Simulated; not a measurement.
# C4O8, LDA: a self-consistent calculation at fixed positions

Program: an electronic-structure code (development build), plane waves with its own PAW datasets. The cell is strained, with displaced atoms. It was generated, and needn't be a real material.

## Input

Lengths are in Å, energies in eV and positions fractional. Keys for the starting density, mixing and convergence are left out.

```yaml
crystal:
  lattice:
    - [5.80066891, -0.00468246, 0.01961931]
    - [-0.00468246, 5.82429715, 0.05037079]
    - [0.01961931, 0.05037079, 5.65994544]
  atoms:
    - { symbol: C, position: [0.01843576, 0.98457985, 0.99009185] }
    - { symbol: C, position: [0.48545135, 0.99191534, 0.49607102] }
    - { symbol: C, position: [0.48457042, 0.49537225, 0.0065928] }
    - { symbol: C, position: [0.99518029, 0.49089921, 0.51247745] }
    - { symbol: O, position: [0.09036628, 0.11834296, 0.11982271] }
    - { symbol: O, position: [0.39827486, 0.88516801, 0.59809155] }
    - { symbol: O, position: [0.62174221, 0.37750526, 0.89976923] }
    - { symbol: O, position: [0.89325009, 0.58585475, 0.39509688] }
    - { symbol: O, position: [0.90661773, 0.89921408, 0.88853984] }
    - { symbol: O, position: [0.60565224, 0.11669858, 0.39194022] }
    - { symbol: O, position: [0.37635109, 0.61761696, 0.10792164] }
    - { symbol: O, position: [0.11379617, 0.38978386, 0.60325421] }
kpoints:
  mp_grid: { grid: [3, 3, 3], shift: [0.5, 0.0, 0.0] }
magnetization:
  spin_polarized: false
scf:
  occupations: { method: gaussian, width: 0.2422 }
  lower_state_search: "off"
hamiltonian:
  pseudopotentials: { kind: paw }
  xc: lda
basis:
  ecutwfc: 420
```

## Result

- Free energy: -5400.7440 eV per cell, -450.0620 eV per atom (its zero depends on the PAW datasets)
- Energy extrapolated to zero smearing: -5400.7440 eV per cell
- Valence electrons: 64
- k-points at the start of the run: 14
- Spin: not polarised

Electrons near each atom are the smooth valence density's integral over a sphere (radii in Å: C 1.06, O 0.95). The spheres may overlap, only waves up to 11 Å⁻¹ are summed, and the values aren't ionic charges.

| Atom | Electrons |
|---|---|
| C 1 | 6.96 |
| C 2 | 7.14 |
| C 3 | 5.99 |
| C 4 | 7.43 |
| O 5 | 6.02 |
| O 6 | 6.40 |
| O 7 | 5.87 |
| O 8 | 6.27 |
| O 9 | 6.33 |
| O 10 | 6.02 |
| O 11 | 6.07 |
| O 12 | 6.28 |

Long-wave Fourier components of the smooth valence density, as its integral over the cell times exp(-iG·r), in electrons:

| h k l | d, Å | Re | Im |
|---|---|---|---|
| 0 1 0 | 5.824 | -0.28 | -1.31 |
| 1 0 0 | 5.801 | 1.10 | -0.83 |
| 0 0 1 | 5.659 | -0.61 | -0.62 |
| 1 -1 0 | 4.113 | -2.32 | 0.54 |
| 1 1 0 | 4.106 | 1.07 | -0.73 |
| 0 1 1 | 4.095 | -0.09 | 0.54 |
| 1 0 1 | 4.065 | 0.58 | 0.46 |
| 1 0 -1 | 4.037 | 1.12 | -0.46 |
| 0 1 -1 | 4.023 | 1.16 | -0.15 |
| 1 1 1 | 3.351 | 26.7 | 1.38 |
| 1 -1 -1 | 3.339 | 25.2 | -0.83 |
| 1 -1 1 | 3.315 | 25.9 | 0.26 |
| 1 1 -1 | 3.297 | 27.8 | 1.50 |
| 0 2 0 | 2.912 | 14.0 | 1.15 |

This state isn't known to be the ground state.
